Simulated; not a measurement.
# Co4Si2O8, r2SCAN: a self-consistent calculation at fixed positions

Program: an electronic-structure code (development build), plane waves with its own PAW datasets. The cell is a known structure type with other elements put in, then strained and with its atoms displaced. It was generated, and needn't be a real material.

## Input

Lengths are in Å, energies in eV and positions fractional. Keys for the starting density, mixing and convergence are left out.

```yaml
crystal:
  lattice:
    - [-0.026003, 4.147319, 4.039964]
    - [4.300889, 0.018125, 3.995835]
    - [4.292261, 4.094563, 0.026753]
  atoms:
    - { symbol: Co, position: [0.622807, 0.638717, 0.588579] }
    - { symbol: Co, position: [0.137042, 0.61886, 0.634951] }
    - { symbol: Co, position: [0.635922, 0.605903, 0.151184] }
    - { symbol: Co, position: [0.60523, 0.149383, 0.60992] }
    - { symbol: Si, position: [0.014348, 0.026929, 0.990803] }
    - { symbol: Si, position: [0.232754, 0.261726, 0.254188] }
    - { symbol: O, position: [0.37144, 0.356679, 0.39849] }
    - { symbol: O, position: [0.347359, 0.877125, 0.875141] }
    - { symbol: O, position: [0.31279, 0.367734, 0.927122] }
    - { symbol: O, position: [0.858582, 0.382067, 0.874857] }
    - { symbol: O, position: [0.898382, 0.343397, 0.390387] }
    - { symbol: O, position: [0.858507, 0.876555, 0.878051] }
    - { symbol: O, position: [0.373593, 0.874564, 0.391702] }
    - { symbol: O, position: [0.877833, 0.859652, 0.375969] }
kpoints:
  mp_grid: { grid: [4, 4, 4], shift: [0.0, 0.5, 0.0] }
magnetization:
  spin_polarized: false
scf:
  occupations: { method: fermi_dirac }
  lower_state_search: "off"
hamiltonian:
  pseudopotentials: { kind: paw }
  xc: r2scan
basis:
  ecutwfc: 500
```

## Result

- Free energy: -26350.5207 eV per cell, -1882.1801 eV per atom (its zero depends on the PAW datasets)
- Energy extrapolated to zero smearing: -26350.2915 eV per cell
- Valence electrons: 124
- k-points at the start of the run: 32
- Spin: not polarised

Electrons near each atom are the smooth valence density's integral over a sphere (radii in Å: Co 1.39, Si 1.40, O 0.95). The spheres may overlap, only waves up to 11 Å⁻¹ are summed, and the values aren't ionic charges.

| Atom | Electrons |
|---|---|
| Co 1 | 16.92 |
| Co 2 | 16.81 |
| Co 3 | 16.64 |
| Co 4 | 16.90 |
| Si 5 | 5.12 |
| Si 6 | 6.12 |
| O 7 | 5.79 |
| O 8 | 5.78 |
| O 9 | 5.89 |
| O 10 | 5.78 |
| O 11 | 5.88 |
| O 12 | 5.65 |
| O 13 | 5.78 |
| O 14 | 5.72 |

Long-wave Fourier components of the smooth valence density, as the integral over the cell of the density times exp(-iG·r), in electrons:

| h k l | d, Å | Re | Im |
|---|---|---|---|
| 1 0 0 | 4.824 | -17.7 | 15.2 |
| 1 1 1 | 4.786 | -21.1 | -15.0 |
| 0 1 0 | 4.753 | -20.3 | 15.2 |
| 0 0 1 | 4.741 | -23.1 | 14.2 |
| 0 1 1 | 4.309 | 1.29 | 0.38 |
| 1 0 1 | 4.111 | 11.8 | 0.07 |
| 1 1 0 | 4.004 | -1.74 | -0.93 |
| 1 -1 0 | 2.987 | 1.92 | -1.77 |
| 1 1 2 | 2.963 | 2.64 | -0.75 |
| 1 0 -1 | 2.939 | 2.24 | -4.58 |
| 1 2 1 | 2.927 | 1.51 | 1.53 |
| 2 1 1 | 2.894 | 1.22 | 1.30 |
| 0 1 -1 | 2.844 | 1.58 | -3.21 |
| 1 -1 -1 | 2.582 | 15.0 | 20.3 |

This state isn't known to be the ground state. Spin polarisation was switched off, and a magnetic state may lie much lower.
